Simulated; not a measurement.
# N2H12B2, PBE: a self-consistent calculation at fixed positions

Program: an electronic-structure code (development build), plane waves with its own PAW datasets. The cell is a slab in vacuum. It was generated, and needn't be a real material.

## Input

Lengths are in Å, energies in eV and positions fractional. Keys for the starting density, mixing and convergence are left out.

```yaml
crystal:
  lattice:
    - [5.063251, 0.0, 0.0]
    - [-0.0384, -7.418471, 0.0]
    - [0.0, 0.0, 11.304146]
  atoms:
    - { symbol: "N", position: [0.317222, 0.76491, 0.157825] }
    - { symbol: "N", position: [0.806986, 0.278135, 0.153042] }
    - { symbol: H, position: [0.345293, 0.870724, 0.095669] }
    - { symbol: H, position: [0.838167, 0.181792, 0.221672] }
    - { symbol: H, position: [0.403262, 0.80485, 0.231559] }
    - { symbol: H, position: [0.890443, 0.237707, 0.079872] }
    - { symbol: H, position: [0.401498, 0.650345, 0.146729] }
    - { symbol: H, position: [0.898943, 0.389266, 0.163623] }
    - { symbol: B, position: [0.998443, 0.742812, 0.172368] }
    - { symbol: B, position: [0.501325, 0.303006, 0.135432] }
    - { symbol: H, position: [0.933193, 0.640695, 0.244393] }
    - { symbol: H, position: [0.44089, 0.399831, 0.06561] }
    - { symbol: H, position: [0.896046, 0.879569, 0.210764] }
    - { symbol: H, position: [0.393574, 0.163403, 0.105762] }
    - { symbol: H, position: [0.895663, 0.679768, 0.09706] }
    - { symbol: H, position: [0.391864, 0.36742, 0.218401] }
kpoints:
  mp_grid: { grid: [4, 3, 1], shift: [0.5, 0.5, 0.0] }
magnetization:
  spin_polarized: false
scf:
  occupations: { method: fermi_dirac }
  lower_state_search: "off"
hamiltonian:
  pseudopotentials: { kind: paw }
  xc: pbe
basis:
  ecutwfc: 420
```

## Result

- Free energy: -1273.0307 eV per cell, -79.5644 eV per atom (its zero depends on the PAW datasets)
- Energy extrapolated to zero smearing: -1273.0307 eV per cell
- Valence electrons: 28
- k-points at the start of the run: 6
- Spin: not polarised

Electrons near each atom are the smooth valence density's integral over a sphere (radii in Å: N 1.02, H 0.66, B 1.15). The spheres may overlap, only waves up to 11 Å⁻¹ are summed, and the values aren't ionic charges.

| Atom | Electrons |
|---|---|
| N 1 | 5.61 |
| N 2 | 5.66 |
| H 3 | 0.86 |
| H 4 | 0.85 |
| H 5 | 1.02 |
| H 6 | 1.04 |
| H 7 | 1.06 |
| H 8 | 1.08 |
| B 9 | 3.81 |
| B 10 | 3.88 |
| H 11 | 0.83 |
| H 12 | 0.87 |
| H 13 | 0.78 |
| H 14 | 0.79 |
| H 15 | 0.87 |
| H 16 | 0.80 |

Long-wave Fourier components of the smooth valence density, as its integral over the cell times exp(-iG·r), in electrons:

| h k l | d, Å | Re | Im |
|---|---|---|---|
| 0 0 1 | 11.304 | 14.5 | -21.6 |
| 0 1 0 | 7.418 | -2.59 | 0.34 |
| 0 1 1 | 6.202 | -0.40 | 0.80 |
| 0 1 -1 | 6.202 | -2.52 | -2.82 |
| 0 0 2 | 5.652 | -7.89 | -19.5 |
| 1 0 0 | 5.063 | -0.33 | 0.22 |
| 1 0 1 | 4.621 | -0.86 | -0.52 |
| 1 0 -1 | 4.621 | -1.48 | 0.32 |
| 0 1 2 | 4.496 | -0.30 | -0.58 |
| 0 1 -2 | 4.496 | 0.94 | -3.89 |
| 1 -1 0 | 4.192 | -7.18 | -2.95 |
| 1 1 0 | 4.172 | 7.75 | 0.83 |
| 1 -1 1 | 3.930 | -5.78 | 4.28 |
| 1 -1 -1 | 3.930 | -1.89 | -7.65 |

This state isn't known to be the ground state.
